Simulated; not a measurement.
# Cu4Sn2O4, PBE: a self-consistent calculation at fixed positions

Program: an electronic-structure code (development build), plane waves with its own PAW datasets. The cell is a known structure type with other elements put in, then strained and with its atoms displaced. It was generated, and needn't be a real material.

## Input

Lengths are in Å, energies in eV and positions fractional. Keys for the starting density, mixing and convergence are left out.

```yaml
crystal:
  lattice:
    - [3.893413, 3.913562, -0.055395]
    - [3.995541, -4.014866, 0.03413]
    - [3.919129, -0.002379, -4.430047]
  atoms:
    - { symbol: Cu, position: [0.003445, 0.991619, 0.021365] }
    - { symbol: Cu, position: [0.987186, 0.987049, 0.50917] }
    - { symbol: Sn, position: [0.361566, 0.612614, 0.765243] }
    - { symbol: Sn, position: [0.624548, 0.376143, 0.242196] }
    - { symbol: O, position: [0.361217, 0.004721, 0.7819] }
    - { symbol: O, position: [0.001477, 0.653839, 0.7048] }
    - { symbol: O, position: [0.624598, 0.01207, 0.220378] }
    - { symbol: O, position: [0.991709, 0.350658, 0.290763] }
    - { symbol: Cu, position: [0.505087, 0.009304, 0.995006] }
    - { symbol: Cu, position: [0.98596, 0.492536, 0.510431] }
kpoints:
  mp_grid: { grid: [4, 4, 4], shift: [0.5, 0.5, 0.0] }
magnetization:
  spin_polarized: false
scf:
  occupations: { method: gaussian, width: 0.0176 }
  lower_state_search: "off"
hamiltonian:
  pseudopotentials: { kind: paw }
  xc: pbe
basis:
  ecutwfc: 420
```

## Result

- Free energy: -40815.5249 eV per cell, -4081.5525 eV per atom (its zero depends on the PAW datasets)
- Energy extrapolated to zero smearing: -40815.5249 eV per cell
- Valence electrons: 128
- k-points at the start of the run: 32
- Spin: not polarised

Electrons near each atom are the smooth valence density's integral over a sphere (radii in Å: Cu 1.40, Sn 1.40, O 0.95). The spheres may overlap, only waves up to 11 Å⁻¹ are summed, and the values aren't ionic charges.

| Atom | Electrons |
|---|---|
| Cu 1 | 19.12 |
| Cu 2 | 19.32 |
| Sn 3 | 12.13 |
| Sn 4 | 12.18 |
| O 5 | 5.74 |
| O 6 | 5.80 |
| O 7 | 5.75 |
| O 8 | 5.74 |
| Cu 9 | 19.41 |
| Cu 10 | 19.21 |

Long-wave Fourier components of the smooth valence density, as its integral over the cell times exp(-iG·r), in electrons:

| h k l | d, Å | Re | Im |
|---|---|---|---|
| 0 1 0 | 4.807 | 22.2 | -0.55 |
| 0 1 1 | 4.730 | 13.1 | -2.83 |
| 1 0 1 | 4.711 | -15.4 | -2.92 |
| 1 0 0 | 4.653 | 22.3 | 2.28 |
| 0 0 1 | 4.419 | 0.61 | 0.25 |
| 1 -1 0 | 3.962 | -12.9 | -3.21 |
| 1 1 1 | 3.943 | -0.65 | -1.52 |
| 1 -1 1 | 2.983 | -3.05 | -2.25 |
| 1 1 0 | 2.946 | 5.27 | 3.39 |
| 1 1 2 | 2.938 | -0.75 | -2.78 |
| 1 -1 -1 | 2.918 | 3.17 | 1.28 |
| 0 2 1 | 2.832 | 25.2 | -3.08 |
| 2 0 1 | 2.760 | -25.1 | -7.68 |
| 0 1 -1 | 2.633 | 45.1 | 1.14 |

This state isn't known to be the ground state.
